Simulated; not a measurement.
# Mg8Au4, r2SCAN with spin-orbit coupling: a self-consistent calculation at fixed positions

Program: an electronic-structure code (development build), plane waves with its own PAW datasets. The cell matches entry 1510233 of the Crystallography Open Database, at 1.032 times its volume per atom.

## Input

Lengths are in Å, energies in eV and positions fractional. Keys for the starting density, mixing and convergence are left out.

```yaml
crystal:
  lattice:
    - [6.179564, 0.0, 0.0]
    - [0.0, 4.56847, 0.0]
    - [0.0, 0.0, 8.344533]
  atoms:
    - { symbol: Mg, position: [0.811, 0.25, 0.071] }
    - { symbol: Mg, position: [0.689, 0.75, 0.571] }
    - { symbol: Mg, position: [0.311, 0.25, 0.429] }
    - { symbol: Mg, position: [0.189, 0.75, 0.929] }
    - { symbol: Au, position: [0.284, 0.25, 0.101] }
    - { symbol: Au, position: [0.216, 0.75, 0.601] }
    - { symbol: Au, position: [0.784, 0.25, 0.399] }
    - { symbol: Au, position: [0.716, 0.75, 0.899] }
    - { symbol: Mg, position: [0.468, 0.25, 0.775] }
    - { symbol: Mg, position: [0.032, 0.75, 0.275] }
    - { symbol: Mg, position: [0.968, 0.25, 0.725] }
    - { symbol: Mg, position: [0.532, 0.75, 0.225] }
kpoints:
  mp_grid: { grid: [3, 4, 2], shift: [0.5, 0.5, 0.0] }
magnetization:
  noncollinear: true
  spin_orbit: true
scf:
  occupations: { method: gaussian, width: 0.1282 }
hamiltonian:
  pseudopotentials: { kind: paw_fr }
  xc: r2scan
basis:
  ecutwfc: 500
```

## Result

- Free energy: -67971.0057 eV per cell, -5664.2505 eV per atom (its zero depends on the PAW datasets)
- Energy extrapolated to zero smearing: -67970.9889 eV per cell
- Valence electrons: 156
- k-points at the start of the run: 8
- Spin: spinor wavefunctions, with every site's spin moment under 0.01 μB

Electrons near each atom are the smooth valence density's integral over a sphere (radii in Å: Mg 1.40, Au 1.40). The spheres may overlap, only waves up to 11 Å⁻¹ are summed, and the values aren't ionic charges.

| Atom | Electrons |
|---|---|
| Mg 1 | 8.98 |
| Mg 2 | 8.98 |
| Mg 3 | 8.98 |
| Mg 4 | 8.98 |
| Au 5 | 17.90 |
| Au 6 | 17.90 |
| Au 7 | 17.90 |
| Au 8 | 17.90 |
| Mg 9 | 8.89 |
| Mg 10 | 8.89 |
| Mg 11 | 8.89 |
| Mg 12 | 8.89 |

Long-wave Fourier components of the smooth valence density, as its integral over the cell times exp(-iG·r), in electrons:

| h k l | d, Å | Re | Im |
|---|---|---|---|
| 1 0 1 | 4.966 | -4.54 | 0.00 |
| 1 0 -1 | 4.966 | -4.54 | 0.00 |
| 0 0 2 | 4.172 | 7.04 | 0.00 |
| 0 1 1 | 4.007 | -16.5 | 0.00 |
| 0 1 -1 | 4.007 | 16.5 | 0.00 |
| 1 0 2 | 3.458 | -25.5 | 0.00 |
| 1 0 -2 | 3.458 | 25.5 | 0.00 |
| 1 1 1 | 3.362 | -16.6 | 0.00 |
| 1 1 -1 | 3.362 | -16.6 | 0.00 |
| 1 -1 1 | 3.362 | 16.6 | 0.00 |
| 1 -1 -1 | 3.362 | 16.6 | 0.00 |
| 2 0 0 | 3.090 | -38.2 | 0.00 |
| 2 0 1 | 2.897 | 8.73 | 0.00 |
| 2 0 -1 | 2.897 | -8.73 | 0.00 |

This state isn't known to be the ground state.
